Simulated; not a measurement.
# Ag4Na2, r2SCAN: a self-consistent calculation at fixed positions

Program: an electronic-structure code (development build), plane waves with its own PAW datasets. The cell is a slab in vacuum. It was generated, and needn't be a real material.

## Input

Lengths are in Å, energies in eV and positions fractional. Keys for the starting density, mixing and convergence are left out.

```yaml
crystal:
  lattice:
    - [5.774269, 0.0, 0.0]
    - [2.782038, -4.774466, 0.0]
    - [0.0, 0.0, 20.31645109]
  atoms:
    - { symbol: Ag, position: [0.90655, 0.940123, 0.58161984] }
    - { symbol: Ag, position: [0.437057, 0.852217, 0.57638098] }
    - { symbol: Ag, position: [0.874763, 0.423732, 0.58134776] }
    - { symbol: Ag, position: [0.654915, 0.772006, 0.47120972] }
    - { symbol: Na, position: [0.087109, 0.989518, 0.41838016] }
    - { symbol: Na, position: [0.418833, 0.346297, 0.50214563] }
kpoints:
  mp_grid: { grid: [4, 4, 1], shift: [0.5, 0.0, 0.0] }
magnetization:
  spin_polarized: false
scf:
  occupations: { method: fermi_dirac }
  lower_state_search: "off"
hamiltonian:
  pseudopotentials: { kind: paw }
  xc: r2scan
efield:
  axis: 3
  dipole_correction: true
basis:
  ecutwfc: 500
```

## Result

- Free energy: -33389.9666 eV per cell, -5564.9944 eV per atom (its zero depends on the PAW datasets)
- Energy extrapolated to zero smearing: -33389.9306 eV per cell
- Valence electrons: 94
- k-points at the start of the run: 8
- Spin: not polarised

Electrons near each atom are the smooth valence density's integral over a sphere (radii in Å: Ag 1.40, Na 1.40). The spheres may overlap, only waves up to 11 Å⁻¹ are summed, and the values aren't ionic charges.

| Atom | Electrons |
|---|---|
| Ag 1 | 18.01 |
| Ag 2 | 18.19 |
| Ag 3 | 18.13 |
| Ag 4 | 18.13 |
| Na 5 | 8.15 |
| Na 6 | 8.25 |

Long-wave Fourier components of the smooth valence density, as its integral over the cell times exp(-iG·r), in electrons:

| h k l | d, Å | Re | Im |
|---|---|---|---|
| 0 0 1 | 20.317 | -84.6 | 19.5 |
| 0 0 2 | 10.158 | 59.7 | -32.6 |
| 0 0 3 | 6.772 | -27.0 | 35.1 |
| 0 0 4 | 5.079 | -4.00 | -26.9 |
| 1 0 0 | 4.989 | 0.53 | 20.0 |
| 1 1 0 | 4.893 | -6.59 | -20.8 |
| 1 0 1 | 4.845 | -4.91 | -14.4 |
| 1 0 -1 | 4.845 | 8.13 | -21.8 |
| 0 1 0 | 4.774 | 15.8 | 21.4 |
| 1 1 1 | 4.757 | 12.3 | 17.8 |
| 1 1 -1 | 4.757 | 2.19 | 18.4 |
| 0 1 1 | 4.648 | -15.4 | -19.1 |
| 0 1 -1 | 4.648 | -11.6 | -20.2 |
| 1 0 2 | 4.478 | 3.28 | 6.92 |

This state isn't known to be the ground state.
